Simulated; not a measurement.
# Sm3Sc3Mg3, a composed functional: a self-consistent calculation at fixed positions

Program: an electronic-structure code (development build), plane waves with its own PAW datasets. The cell is a known structure type with other elements put in, then strained and with its atoms displaced. It was generated, and needn't be a real material.

## Input

Lengths are in Å, energies in eV and positions fractional. Keys for the starting density, mixing and convergence are left out.

```yaml
crystal:
  lattice:
    - [3.72036, 6.444053, -0.000656]
    - [-3.71918, 6.443372, 0.000789]
    - [-0.000876, 4.7e-05, 4.50597]
  atoms:
    - { symbol: Sm, position: [0.404547, 0.566475, 0.994843] }
    - { symbol: Sm, position: [0.575599, 0.010634, 0.010067] }
    - { symbol: Sm, position: [0.002078, 0.373126, 0.02222] }
    - { symbol: Sc, position: [0.007428, 0.998703, 0.031459] }
    - { symbol: Sc, position: [0.336684, 0.323358, 0.437465] }
    - { symbol: Sc, position: [0.675074, 0.65726, 0.469037] }
    - { symbol: Mg, position: [0.749505, 0.266032, 0.513803] }
    - { symbol: Mg, position: [0.249217, 0.997559, 0.466336] }
    - { symbol: Mg, position: [0.055163, 0.775808, 0.553968] }
kpoints:
  mp_grid: { grid: [3, 3, 4], shift: [0.0, 0.0, 0.5] }
magnetization:
  spin_polarized: false
scf:
  occupations: { method: fermi_dirac }
  lower_state_search: "off"
hamiltonian:
  pseudopotentials: { kind: paw }
  xc:
    exchange: { pbe: { weight: 1.0, kappa: 1.128, mu: 0.1363 } }
    correlation: pbesol
basis:
  ecutwfc: 420
```

## Result

- Free energy: -36564.5352 eV per cell, -4062.7261 eV per atom (its zero depends on the PAW datasets)
- Energy extrapolated to zero smearing: -36563.3251 eV per cell
- Valence electrons: 111
- k-points at the start of the run: 18
- Spin: not polarised

Electrons near each atom are the smooth valence density's integral over a sphere (radii in Å: Sm 1.40, Sc 1.40, Mg 1.40). The spheres may overlap, only waves up to 11 Å⁻¹ are summed, and the values aren't ionic charges.

| Atom | Electrons |
|---|---|
| Sm 1 | 13.82 |
| Sm 2 | 13.79 |
| Sm 3 | 13.85 |
| Sc 4 | 9.79 |
| Sc 5 | 9.72 |
| Sc 6 | 9.58 |
| Mg 7 | 9.15 |
| Mg 8 | 9.21 |
| Mg 9 | 9.15 |

Long-wave Fourier components of the smooth valence density, as its integral over the cell times exp(-iG·r), in electrons:

| h k l | d, Å | Re | Im |
|---|---|---|---|
| 1 1 0 | 6.444 | 5.45 | -2.79 |
| 1 0 0 | 6.444 | -0.96 | -4.89 |
| 0 1 0 | 6.442 | 1.28 | -5.65 |
| 0 0 1 | 4.506 | 3.21 | -6.75 |
| 2 1 0 | 3.720 | 11.7 | -11.5 |
| 1 2 0 | 3.720 | -4.00 | 9.16 |
| 1 -1 0 | 3.720 | 1.65 | 2.26 |
| 1 0 -1 | 3.693 | 1.91 | -1.84 |
| 0 1 1 | 3.693 | -4.52 | -3.98 |
| 1 1 1 | 3.693 | -6.40 | 6.74 |
| 1 1 -1 | 3.693 | 0.59 | -2.47 |
| 1 0 1 | 3.692 | -2.50 | 2.10 |
| 0 1 -1 | 3.692 | 4.37 | -2.66 |
| 2 2 0 | 3.222 | 9.37 | 8.01 |

This state isn't known to be the ground state.
